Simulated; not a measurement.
# Pa, PBE: a self-consistent calculation at fixed positions

Program: an electronic-structure code (development build), plane waves with its own PAW datasets. The cell is a known structure type with other elements put in, then strained and with its atoms displaced. It was generated, and needn't be a real material.

## Input

Lengths are in Å, energies in eV and positions fractional. Keys for the starting density, mixing and convergence are left out.

```yaml
crystal:
  lattice:
    - [-0.006701, 2.358774, 2.361021]
    - [2.360941, -0.014909, 2.369229]
    - [2.349001, 2.355041, -0.002968]
  atoms:
    - { symbol: Pa, position: [0.037437, 0.025344, 0.968115] }
kpoints:
  mp_grid: { grid: [7, 7, 7], shift: [0.0, 0.0, 0.0] }
magnetization:
  spin_polarized: false
scf:
  occupations: { method: fermi_dirac }
  lower_state_search: "off"
hamiltonian:
  pseudopotentials: { kind: paw }
  xc: pbe
basis:
  ecutwfc: 420
```

## Result

- Free energy: -13647.7928 eV per cell, -13647.7928 eV per atom (its zero depends on the PAW datasets)
- Energy extrapolated to zero smearing: -13647.7471 eV per cell
- Valence electrons: 13
- k-points at the start of the run: 172
- Spin: not polarised

Electrons near each atom are the smooth valence density's integral over a sphere (radii in Å: Pa 1.40). The spheres may overlap, only waves up to 11 Å⁻¹ are summed, and the values aren't ionic charges.

| Atom | Electrons |
|---|---|
| Pa 1 | 9.91 |

Long-wave Fourier components of the smooth valence density, as its integral over the cell times exp(-iG·r), in electrons:

| h k l | d, Å | Re | Im |
|---|---|---|---|
| 0 1 0 | 2.742 | 3.84 | -0.62 |
| 1 0 0 | 2.729 | 3.74 | -0.90 |
| 0 0 1 | 2.724 | 3.75 | 0.76 |
| 1 1 1 | 2.719 | 3.74 | -0.74 |
| 1 1 0 | 2.367 | 2.51 | -1.05 |
| 1 0 1 | 2.364 | 2.71 | -0.09 |
| 0 1 1 | 2.358 | 2.69 | 0.11 |
| 0 1 -1 | 1.677 | 0.70 | -0.26 |
| 1 -1 0 | 1.676 | 0.74 | -0.06 |
| 1 2 1 | 1.672 | 0.69 | -0.25 |
| 2 1 1 | 1.669 | 0.66 | -0.30 |
| 1 0 -1 | 1.669 | 0.65 | -0.30 |
| 1 1 2 | 1.663 | 0.70 | 0.00 |
| 1 -1 1 | 1.431 | 0.07 | 0.01 |

This state isn't known to be the ground state.
